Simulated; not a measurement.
# LiSbZn2Se2, r2SCAN: a self-consistent calculation at fixed positions

Program: an electronic-structure code (development build), plane waves with its own PAW datasets. The cell is a stack of two films. It was generated, and needn't be a real material.

## Input

Lengths are in Å, energies in eV and positions fractional. Keys for the starting density, mixing and convergence are left out.

```yaml
crystal:
  lattice:
    - [3.822633, 0.022766, 0.038409]
    - [1.891601, -3.552435, -0.088939]
    - [0.103155, 0.335376, 11.46038]
  atoms:
    - { symbol: Li, position: [0.351666, 0.636806, 0.06539] }
    - { symbol: Sb, position: [0.00501, 0.312562, 0.209398] }
    - { symbol: Zn, position: [0.523954, 0.580659, 0.526981] }
    - { symbol: Zn, position: [0.82297, 0.931716, 0.855286] }
    - { symbol: Se, position: [0.21513, 0.266042, 0.452415] }
    - { symbol: Se, position: [0.48457, 0.603302, 0.775304] }
kpoints:
  mp_grid: { grid: [5, 5, 2], shift: [0.0, 0.5, 0.5] }
magnetization:
  spin_polarized: false
scf:
  occupations: { method: gaussian, width: 0.0684 }
  lower_state_search: "off"
hamiltonian:
  pseudopotentials: { kind: paw }
  xc: r2scan
basis:
  ecutwfc: 500
```

## Result

- Free energy: -24313.2168 eV per cell, -4052.2028 eV per atom (its zero depends on the PAW datasets)
- Energy extrapolated to zero smearing: -24313.2146 eV per cell
- Valence electrons: 74
- k-points at the start of the run: 25
- Spin: not polarised

Electrons near each atom are the smooth valence density's integral over a sphere (radii in Å: Li 1.40, Sb 1.40, Zn 1.40, Se 1.40). The spheres may overlap, only waves up to 11 Å⁻¹ are summed, and the values aren't ionic charges.

| Atom | Electrons |
|---|---|
| Li 1 | 2.54 |
| Sb 2 | 12.88 |
| Zn 3 | 11.25 |
| Zn 4 | 11.17 |
| Se 5 | 15.13 |
| Se 6 | 15.08 |

Long-wave Fourier components of the smooth valence density, as its integral over the cell times exp(-iG·r), in electrons:

| h k l | d, Å | Re | Im |
|---|---|---|---|
| 0 0 1 | 11.443 | -10.5 | 6.85 |
| 0 0 2 | 5.722 | -3.74 | 11.2 |
| 0 0 3 | 3.814 | -37.0 | -6.86 |
| 0 1 0 | 3.559 | -15.6 | -4.22 |
| 0 1 -1 | 3.457 | 32.7 | 9.17 |
| 1 0 0 | 3.382 | -5.43 | -5.10 |
| 1 1 0 | 3.352 | 3.59 | -12.6 |
| 0 1 1 | 3.343 | -11.7 | 9.57 |
| 1 0 1 | 3.284 | -1.40 | -6.48 |
| 1 1 -1 | 3.227 | 15.0 | -8.31 |
| 1 1 1 | 3.207 | -2.18 | 26.0 |
| 1 0 -1 | 3.205 | 17.4 | 31.3 |
| 0 1 -2 | 3.106 | 1.81 | -13.5 |
| 1 0 2 | 2.970 | -6.63 | -8.37 |

This state isn't known to be the ground state.
